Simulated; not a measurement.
# NaRh, HSE06: a self-consistent calculation at fixed positions

Program: an electronic-structure code (development build), plane waves with its own PAW datasets. The cell is a known structure type with other elements put in, then strained and with its atoms displaced. It was generated, and needn't be a real material.

## Input

Lengths are in Å, energies in eV and positions fractional. Keys for the starting density, mixing and convergence are left out.

```yaml
crystal:
  lattice:
    - [3.180439, -0.005654, -0.010885]
    - [-0.005654, 3.210447, 0.0052]
    - [-0.010885, 0.0052, 3.202025]
  atoms:
    - { symbol: Na, position: [0.483857, 0.503574, 0.534739] }
    - { symbol: Rh, position: [0.006595, 0.03916, 0.026932] }
kpoints:
  mp_grid: { grid: [4, 4, 4], shift: [0, 0, 0] }
magnetization:
  spin_polarized: false
scf:
  occupations: { method: fermi_dirac }
hamiltonian:
  pseudopotentials: { kind: paw }
  xc: hse06
basis:
  ecutwfc: 420
```

## Result

The hybrid ran on the mesh above. Its free energy and density were then corrected to a 6×6×6 mesh, by adding the change that a PBE run showed between the two meshes.

- Free energy: -7889.6614 eV per cell, -3944.8307 eV per atom (its zero depends on the PAW datasets)
- Valence electrons: 26
- k-points at the start of the run: 36
- Spin: not polarised

Electrons near each atom are the smooth valence density's integral over a sphere (radii in Å: Na 1.40, Rh 1.40). The spheres may overlap, only waves up to 11 Å⁻¹ are summed, and the values aren't ionic charges.

| Atom | Electrons |
|---|---|
| Na 1 | 8.69 |
| Rh 2 | 16.06 |

Long-wave Fourier components of the smooth valence density, as its integral over the cell times exp(-iG·r), in electrons:

| h k l | d, Å | Re | Im |
|---|---|---|---|
| 0 1 0 | 3.210 | 4.16 | -2.62 |
| 0 0 1 | 3.202 | 4.49 | -0.42 |
| 1 0 0 | 3.180 | 4.48 | -1.16 |
| 0 1 1 | 2.271 | 13.0 | -4.63 |
| 1 0 -1 | 2.264 | 13.5 | 2.84 |
| 0 1 -1 | 2.264 | 13.7 | 0.50 |
| 1 -1 0 | 2.263 | 13.6 | 2.35 |
| 1 1 0 | 2.255 | 13.4 | -1.82 |
| 1 0 1 | 2.249 | 13.5 | -2.34 |
| 1 -1 -1 | 1.855 | 0.83 | 0.50 |
| 1 1 -1 | 1.846 | 1.10 | -2.16 |
| 1 -1 1 | 1.842 | 0.93 | 0.68 |
| 1 1 1 | 1.842 | 0.35 | -1.91 |
| 0 2 0 | 1.605 | 8.22 | -2.29 |

This state isn't known to be the ground state.
